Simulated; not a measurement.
# NdFe2O5, PBE: a self-consistent calculation at fixed positions

Program: an electronic-structure code (development build), plane waves with its own PAW datasets. The cell is a crystal's, with a point defect. It was generated, and needn't be a real material.

## Input

Lengths are in Å, energies in eV and positions fractional. Keys for the starting density, mixing and convergence are left out.

```yaml
crystal:
  lattice:
    - [3.942217, 0.031377, -0.095058]
    - [0.031279, 3.985131, -0.011795]
    - [-0.183137, -0.022796, 7.551183]
  atoms:
    - { symbol: Nd, position: [0.973002, 0.001257, 0.515712] }
    - { symbol: Fe, position: [0.531576, 0.534215, 0.267327] }
    - { symbol: Fe, position: [0.512888, 0.524045, 0.759901] }
    - { symbol: O, position: [0.474382, 0.506755, 0.993596] }
    - { symbol: O, position: [0.523892, 0.975441, 0.29575] }
    - { symbol: O, position: [0.488121, 0.012448, 0.686481] }
    - { symbol: O, position: [0.991137, 0.493692, 0.315543] }
    - { symbol: O, position: [0.012498, 0.445768, 0.698675] }
kpoints:
  mp_grid: { grid: [5, 5, 3], shift: [0.5, 0.5, 0.5] }
magnetization:
  spin_polarized: false
scf:
  occupations: { method: fermi_dirac }
  lower_state_search: "off"
hamiltonian:
  pseudopotentials: { kind: paw }
  xc: pbe
basis:
  ecutwfc: 420
```

## Result

- Free energy: -19127.1201 eV per cell, -2390.8900 eV per atom (its zero depends on the PAW datasets)
- Energy extrapolated to zero smearing: -19126.7679 eV per cell
- Valence electrons: 76
- k-points at the start of the run: 38
- Spin: not polarised

Electrons near each atom are the smooth valence density's integral over a sphere (radii in Å: Nd 1.40, Fe 1.40, O 0.95). The spheres may overlap, only waves up to 11 Å⁻¹ are summed, and the values aren't ionic charges.

| Atom | Electrons |
|---|---|
| Nd 1 | 11.57 |
| Fe 2 | 16.20 |
| Fe 3 | 16.04 |
| O 4 | 5.47 |
| O 5 | 5.61 |
| O 6 | 5.61 |
| O 7 | 5.60 |
| O 8 | 5.60 |

Long-wave Fourier components of the smooth valence density, as its integral over the cell times exp(-iG·r), in electrons:

| h k l | d, Å | Re | Im |
|---|---|---|---|
| 0 0 1 | 7.545 | -14.8 | 1.44 |
| 0 1 0 | 3.985 | -21.3 | 3.29 |
| 1 0 0 | 3.938 | -21.6 | 4.49 |
| 0 0 2 | 3.772 | -26.6 | 2.84 |
| 1 0 -1 | 3.563 | -15.2 | -2.98 |
| 0 1 -1 | 3.531 | -15.1 | 0.24 |
| 0 1 1 | 3.516 | -8.59 | 0.97 |
| 1 0 1 | 3.424 | -8.83 | -1.74 |
| 1 1 0 | 2.823 | 13.7 | -7.03 |
| 1 0 -2 | 2.792 | 24.2 | 1.00 |
| 1 -1 0 | 2.780 | 15.1 | 5.14 |
| 0 1 -2 | 2.747 | 24.0 | 3.73 |
| 0 1 2 | 2.732 | 19.8 | -9.31 |
| 1 1 -1 | 2.678 | 5.10 | -1.09 |

This state isn't known to be the ground state.
